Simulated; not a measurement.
# IrNaO2, a composed functional: a self-consistent calculation at fixed positions

Program: an electronic-structure code (development build), plane waves with its own PAW datasets. The cell is a known structure type with other elements put in, then strained and with its atoms displaced. It was generated, and needn't be a real material.

## Input

Lengths are in Å, energies in eV and positions fractional. Keys for the starting density, mixing and convergence are left out.

```yaml
crystal:
  lattice:
    - [1.554221, 2.708174, -0.019649]
    - [-1.548085, 2.704632, 1.6e-05]
    - [-0.037862, -1.824911, 5.658591]
  atoms:
    - { symbol: Ir, position: [0.551316, 0.407172, 0.46877] }
    - { symbol: Na, position: [0.064075, 0.984899, 0.980805] }
    - { symbol: O, position: [0.187178, 0.278109, 0.707752] }
    - { symbol: O, position: [0.80299, 0.763608, 0.295562] }
kpoints:
  mp_grid: { grid: [7, 7, 3], shift: [0.0, 0.0, 0.5] }
magnetization:
  spin_polarized: false
scf:
  occupations: { method: fermi_dirac }
  lower_state_search: "off"
hamiltonian:
  pseudopotentials: { kind: paw }
  xc: { exchange: r2scan, correlation: pbe }
basis:
  ecutwfc: 500
```

## Result

- Free energy: -14570.6642 eV per cell, -3642.6660 eV per atom (its zero depends on the PAW datasets)
- Energy extrapolated to zero smearing: -14570.6640 eV per cell
- Valence electrons: 38
- k-points at the start of the run: 74
- Spin: not polarised

Electrons near each atom are the smooth valence density's integral over a sphere (radii in Å: Ir 1.40, Na 1.40, O 0.95). The spheres may overlap, only waves up to 11 Å⁻¹ are summed, and the values aren't ionic charges.

| Atom | Electrons |
|---|---|
| Ir 1 | 16.25 |
| Na 2 | 8.41 |
| O 3 | 5.68 |
| O 4 | 5.80 |

Long-wave Fourier components of the smooth valence density, as its integral over the cell times exp(-iG·r), in electrons:

| h k l | d, Å | Re | Im |
|---|---|---|---|
| 0 0 1 | 5.652 | -9.14 | -1.73 |
| 0 0 2 | 2.826 | 7.44 | 5.29 |
| 1 1 -1 | 2.675 | -3.36 | -3.16 |
| 0 1 0 | 2.659 | -1.38 | -4.16 |
| 1 0 0 | 2.655 | 0.46 | 0.32 |
| 1 0 -1 | 2.578 | 4.76 | -7.70 |
| 1 1 0 | 2.573 | 6.50 | 1.07 |
| 0 1 -1 | 2.558 | 6.48 | 3.91 |
| 1 1 -2 | 2.289 | 19.0 | -4.57 |
| 0 1 1 | 2.278 | 17.6 | 5.36 |
| 1 0 1 | 2.259 | 18.2 | -2.34 |
| 1 0 -2 | 2.124 | 0.74 | 0.98 |
| 1 1 1 | 2.108 | 3.25 | -4.27 |
| 0 1 -2 | 2.099 | 2.80 | -2.43 |

This state isn't known to be the ground state.
